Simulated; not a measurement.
# LuIr3B2, r2SCAN: a self-consistent calculation at fixed positions

Program: an electronic-structure code (development build), plane waves with its own PAW datasets. The cell is a known structure type with other elements put in, at an estimated volume. It was generated, and needn't be a real material.

## Input

Lengths are in Å, energies in eV and positions fractional. Keys for the starting density, mixing and convergence are left out.

```yaml
crystal:
  lattice:
    - [5.553187, 0.0, 0.0]
    - [-2.776593, 4.809202, 0.0]
    - [0.0, 0.0, 3.048431]
  atoms:
    - { symbol: Lu, position: [0.0, 0.0, 0.0] }
    - { symbol: Ir, position: [0.5, 0.0, 0.5] }
    - { symbol: Ir, position: [0.5, 0.5, 0.5] }
    - { symbol: Ir, position: [0.0, 0.5, 0.5] }
    - { symbol: B, position: [0.3333, 0.6667, 0.0] }
    - { symbol: B, position: [0.6666, 0.3333, 0.0] }
kpoints:
  mp_grid: { grid: [4, 4, 6], shift: [0.0, 0.0, 0.0] }
magnetization:
  spin_polarized: false
scf:
  occupations: { method: fermi_dirac }
  lower_state_search: "off"
hamiltonian:
  pseudopotentials: { kind: paw }
  xc: r2scan
basis:
  ecutwfc: 500
```

## Result

- Free energy: -50907.2763 eV per cell, -8484.5460 eV per atom (its zero depends on the PAW datasets)
- Energy extrapolated to zero smearing: -50907.2415 eV per cell
- Valence electrons: 82
- k-points at the start of the run: 28
- Spin: not polarised

Electrons near each atom are the smooth valence density's integral over a sphere (radii in Å: Lu 1.40, Ir 1.40, B 1.15). The spheres may overlap, only waves up to 11 Å⁻¹ are summed, and the values aren't ionic charges.

| Atom | Electrons |
|---|---|
| Lu 1 | 22.84 |
| Ir 2 | 16.32 |
| Ir 3 | 16.32 |
| Ir 4 | 16.32 |
| B 5 | 3.16 |
| B 6 | 3.16 |

Long-wave Fourier components of the smooth valence density, as the integral over the cell of the density times exp(-iG·r), in electrons:

| h k l | d, Å | Re | Im |
|---|---|---|---|
| 0 1 0 | 4.809 | 5.23 | 0.00 |
| 1 0 0 | 4.809 | 5.23 | 0.00 |
| 1 -1 0 | 4.809 | 5.23 | 0.00 |
| 0 0 1 | 3.048 | -10.3 | 0.00 |
| 1 1 0 | 2.777 | 9.32 | 0.00 |
| 1 -2 0 | 2.777 | 9.32 | 0.00 |
| 2 -1 0 | 2.777 | 9.32 | 0.00 |
| 0 1 1 | 2.575 | 22.9 | 0.00 |
| 0 1 -1 | 2.575 | 22.9 | 0.00 |
| 1 0 1 | 2.575 | 22.9 | 0.00 |
| 1 0 -1 | 2.575 | 22.9 | 0.00 |
| 1 -1 1 | 2.575 | 22.9 | 0.00 |
| 1 -1 -1 | 2.575 | 22.9 | 0.00 |
| 0 2 0 | 2.405 | 36.8 | 0.00 |

This state isn't known to be the ground state.
